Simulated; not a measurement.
# AuCs, PBE: a self-consistent calculation at fixed positions

Program: an electronic-structure code (development build), plane waves with its own PAW datasets. The cell matches entry 1510100 of the Crystallography Open Database, at 1.007 times its volume per atom.

## Input

Lengths are in Å, energies in eV and positions fractional. Keys for the starting density, mixing and convergence are left out.

```yaml
crystal:
  lattice:
    - [4.271709, 0.0, 0.0]
    - [0.0, 4.271709, 0.0]
    - [0.0, 0.0, 4.271709]
  atoms:
    - { symbol: Au, position: [0.0, 0.0, 0.0] }
    - { symbol: Cs, position: [0.5, 0.5, 0.5] }
kpoints:
  mp_grid: { grid: [4, 4, 4], shift: [0.5, 0.5, 0.5] }
magnetization:
  spin_polarized: false
scf:
  occupations: { method: fermi_dirac }
  lower_state_search: "off"
hamiltonian:
  pseudopotentials: { kind: paw }
  xc: pbe
basis:
  ecutwfc: 420
```

## Result

- Free energy: -18820.7299 eV per cell, -9410.3650 eV per atom (its zero depends on the PAW datasets)
- Energy extrapolated to zero smearing: -18820.7299 eV per cell
- Valence electrons: 28
- k-points at the start of the run: 4
- Spin: not polarised

Electrons near each atom are the smooth valence density's integral over a sphere (radii in Å: Au 1.40, Cs 1.40). The spheres may overlap, only waves up to 11 Å⁻¹ are summed, and the values aren't ionic charges.

| Atom | Electrons |
|---|---|
| Au 1 | 17.76 |
| Cs 2 | 6.69 |

Long-wave Fourier components of the smooth valence density, as its integral over the cell times exp(-iG·r), in electrons:

| h k l | d, Å | Re | Im |
|---|---|---|---|
| 0 0 1 | 4.272 | 9.94 | 0.00 |
| 0 1 0 | 4.272 | 9.94 | 0.00 |
| 1 0 0 | 4.272 | 9.94 | 0.00 |
| 0 1 1 | 3.021 | 14.9 | 0.00 |
| 0 1 -1 | 3.021 | 14.9 | 0.00 |
| 1 0 1 | 3.021 | 14.9 | 0.00 |
| 1 0 -1 | 3.021 | 14.9 | 0.00 |
| 1 1 0 | 3.021 | 14.9 | 0.00 |
| 1 -1 0 | 3.021 | 14.9 | 0.00 |
| 1 1 1 | 2.466 | 7.75 | 0.00 |
| 1 1 -1 | 2.466 | 7.75 | 0.00 |
| 1 -1 1 | 2.466 | 7.75 | 0.00 |
| 1 -1 -1 | 2.466 | 7.75 | 0.00 |
| 0 0 2 | 2.136 | 8.79 | 0.00 |

This state isn't known to be the ground state.
